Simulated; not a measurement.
# RbO8AuSe2Sb, BLYP: a self-consistent calculation at fixed positions

Program: an electronic-structure code (development build), plane waves with its own PAW datasets. The cell is a crystal's, with a point defect. It was generated, and needn't be a real material.

## Input

Lengths are in Å, energies in eV and positions fractional. Keys for the starting density, mixing and convergence are left out.

```yaml
crystal:
  lattice:
    - [-0.092855, 5.337267, -0.092065]
    - [5.681332, -2.764451, 0.015421]
    - [3.477926, 0.05809, -6.678623]
  atoms:
    - { symbol: Rb, position: [0.497766, 0.005568, 0.515472] }
    - { symbol: O, position: [0.687296, 0.35239, 0.067591] }
    - { symbol: O, position: [0.336197, 0.640684, 0.924049] }
    - { symbol: Au, position: [0.009214, 0.996637, 0.000632] }
    - { symbol: O, position: [0.355053, 0.222236, 0.805162] }
    - { symbol: O, position: [0.128857, 0.746976, 0.21251] }
    - { symbol: O, position: [0.618646, 0.771127, 0.213782] }
    - { symbol: O, position: [0.857657, 0.226122, 0.790537] }
    - { symbol: Se, position: [0.697007, 0.397357, 0.847722] }
    - { symbol: Se, position: [0.311431, 0.59674, 0.150011] }
    - { symbol: O, position: [0.837066, 0.695246, 0.670361] }
    - { symbol: O, position: [0.163323, 0.310702, 0.318214] }
    - { symbol: Sb, position: [0.869096, 0.675095, 0.366431] }
kpoints:
  mp_grid: { grid: [4, 4, 3], shift: [0.5, 0.0, 0.0] }
magnetization:
  spin_polarized: false
scf:
  occupations: { method: gaussian, width: 0.0212 }
  lower_state_search: "off"
hamiltonian:
  pseudopotentials: { kind: paw }
  xc: blyp
total_charge: -1
basis:
  ecutwfc: 420
```

## Result

- Free energy: -38439.5154 eV per cell, -2956.8858 eV per atom (its zero depends on the PAW datasets)
- Energy extrapolated to zero smearing: -38439.5154 eV per cell
- Valence electrons: 124
- k-points at the start of the run: 24
- Spin: not polarised

Electrons near each atom are the smooth valence density's integral over a sphere (radii in Å: Rb 1.40, O 0.95, Au 1.40, Se 1.40, Sb 1.40). The spheres may overlap, only waves up to 11 Å⁻¹ are summed, and the values aren't ionic charges.

| Atom | Electrons |
|---|---|
| Rb 1 | 7.49 |
| O 2 | 5.90 |
| O 3 | 5.83 |
| Au 4 | 18.55 |
| O 5 | 5.84 |
| O 6 | 6.28 |
| O 7 | 5.96 |
| O 8 | 5.67 |
| Se 9 | 18.06 |
| Se 10 | 18.45 |
| O 11 | 5.90 |
| O 12 | 5.98 |
| Sb 13 | 14.96 |

Long-wave Fourier components of the smooth valence density, as its integral over the cell times exp(-iG·r), in electrons:

| h k l | d, Å | Re | Im |
|---|---|---|---|
| 0 0 1 | 6.657 | 28.6 | -8.95 |
| 0 1 1 | 5.368 | 25.7 | -2.16 |
| 0 1 0 | 4.980 | -13.0 | 10.1 |
| 1 -1 0 | 4.795 | 7.42 | -11.0 |
| 1 0 0 | 4.612 | 8.38 | 7.86 |
| 1 0 1 | 4.323 | -14.0 | -12.7 |
| 1 -1 -1 | 4.306 | -8.61 | 10.4 |
| 0 1 2 | 3.671 | 36.7 | -6.30 |
| 1 -1 1 | 3.576 | 20.8 | 3.12 |
| 1 0 -1 | 3.417 | 18.3 | -0.72 |
| 0 0 2 | 3.328 | -6.94 | 9.41 |
| 0 1 -1 | 3.313 | -26.5 | -10.9 |
| 1 -2 -1 | 3.118 | 49.9 | -8.78 |
| 1 0 2 | 3.084 | -8.69 | 5.40 |

This state isn't known to be the ground state.
